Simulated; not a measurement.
# Sn7O16, LDA +U: a self-consistent calculation at fixed positions

Program: an electronic-structure code (development build), plane waves with its own PAW datasets. The cell is a crystal's, with a point defect. It was generated, and needn't be a real material.

## Input

Lengths are in Å, energies in eV and positions fractional. Keys for the starting density, mixing and convergence are left out.

```yaml
crystal:
  lattice:
    - [4.77295909, 4.77295909, 0.0]
    - [-4.77295909, 4.77295909, 0.0]
    - [0.0, 0.0, 6.300306]
  atoms:
    - { symbol: Sn, position: [0.0, 0.010948445, 0.513510516] }
    - { symbol: Sn, position: [0.5, 0.5, 0.0] }
    - { symbol: Sn, position: [0.5, 0.5, 0.5] }
    - { symbol: Sn, position: [0.509751106, 0.0, 0.262437635] }
    - { symbol: Sn, position: [0.509751106, 0.0, 0.737562365] }
    - { symbol: Sn, position: [0.0, 0.5, 0.25] }
    - { symbol: Sn, position: [0.0, 0.484839058, 0.75] }
    - { symbol: O, position: [0.304, 0.0, 0.0], spin: 1.0 }
    - { symbol: O, position: [0.304, 0.0, 0.5] }
    - { symbol: O, position: [0.804, 0.5, 0.0] }
    - { symbol: O, position: [0.804, 0.5, 0.5] }
    - { symbol: O, position: [0.696, 0.0, 0.0] }
    - { symbol: O, position: [0.696, 0.0, 0.5] }
    - { symbol: O, position: [0.196, 0.5, 0.0] }
    - { symbol: O, position: [0.196, 0.5, 0.5] }
    - { symbol: O, position: [0.5, 0.696, 0.25] }
    - { symbol: O, position: [0.5, 0.696, 0.75] }
    - { symbol: O, position: [0.0, 0.196, 0.25], spin: 1.0 }
    - { symbol: O, position: [0.0, 0.196, 0.75] }
    - { symbol: O, position: [0.5, 0.304, 0.25] }
    - { symbol: O, position: [0.5, 0.304, 0.75] }
    - { symbol: O, position: [0.0, 0.804, 0.25], spin: 1.0 }
    - { symbol: O, position: [0.0, 0.804, 0.75], spin: 1.0 }
kpoints:
  mp_grid: { grid: [3, 3, 3], shift: [0.5, 0.5, 0.0] }
magnetization:
  spin_polarized: true
scf:
  occupations: { method: fermi_dirac }
hamiltonian:
  pseudopotentials: { kind: paw }
  xc: lda
  hubbard:
    projectors: all-electron-ortho-atomic
    sites: [{ species: O, l: p, u_eff: 6.42 }]
basis:
  ecutwfc: 420
```

## Result

- Free energy: -49991.7091 eV per cell, -2173.5526 eV per atom (its zero depends on the PAW datasets)
- Energy extrapolated to zero smearing: -49991.7091 eV per cell
- Valence electrons: 194
- k-points at the start of the run: 14
- Spin: collinear
- Total spin moment of the cell: about 4.0 μB

Electrons near each atom are the smooth valence density's integral over a sphere (radii in Å: Sn 1.40, O 0.95). The spheres may overlap, only waves up to 11 Å⁻¹ are summed, and the values aren't ionic charges. The spin moments are the program's own, from other spheres that don't overlap.

| Atom | Electrons | Spin moment, μB |
|---|---|---|
| Sn 1 | 12.69 | 0.00 |
| Sn 2 | 12.66 | 0.00 |
| Sn 3 | 12.70 | 0.00 |
| Sn 4 | 12.74 | -0.01 |
| Sn 5 | 12.73 | -0.01 |
| Sn 6 | 12.69 | 0.00 |
| Sn 7 | 12.73 | 0.00 |
| O 8 | 5.45 | 0.75 |
| O 9 | 5.83 | 0.01 |
| O 10 | 5.81 | 0.00 |
| O 11 | 5.83 | 0.00 |
| O 12 | 5.61 | 0.29 |
| O 13 | 5.90 | 0.01 |
| O 14 | 5.81 | 0.00 |
| O 15 | 5.82 | 0.01 |
| O 16 | 5.82 | -0.01 |
| O 17 | 5.82 | -0.01 |
| O 18 | 5.46 | 0.83 |
| O 19 | 5.79 | 0.01 |
| O 20 | 5.82 | -0.01 |
| O 21 | 5.82 | -0.01 |
| O 22 | 5.44 | 0.83 |
| O 23 | 5.45 | 0.83 |

Long-wave Fourier components of the smooth valence density, as its integral over the cell times exp(-iG·r), in electrons:

| h k l | d, Å | Re | Im |
|---|---|---|---|
| 0 1 0 | 6.750 | -12.0 | -2.18 |
| 1 0 0 | 6.750 | -12.2 | 1.53 |
| 0 0 1 | 6.300 | -13.3 | 1.28 |
| 1 1 0 | 4.773 | -10.6 | -0.59 |
| 1 -1 0 | 4.773 | -10.6 | 3.34 |
| 0 1 1 | 4.606 | -10.5 | 1.75 |
| 0 1 -1 | 4.606 | -13.3 | -0.29 |
| 1 0 1 | 4.606 | -8.62 | 1.21 |
| 1 0 -1 | 4.606 | -8.62 | -1.17 |
| 1 1 1 | 3.804 | -6.54 | 1.66 |
| 1 1 -1 | 3.804 | -8.98 | -0.20 |
| 1 -1 1 | 3.804 | -9.02 | 0.30 |
| 1 -1 -1 | 3.804 | -6.55 | -1.55 |
| 0 2 0 | 3.375 | 69.5 | 0.24 |

This state isn't known to be the ground state.
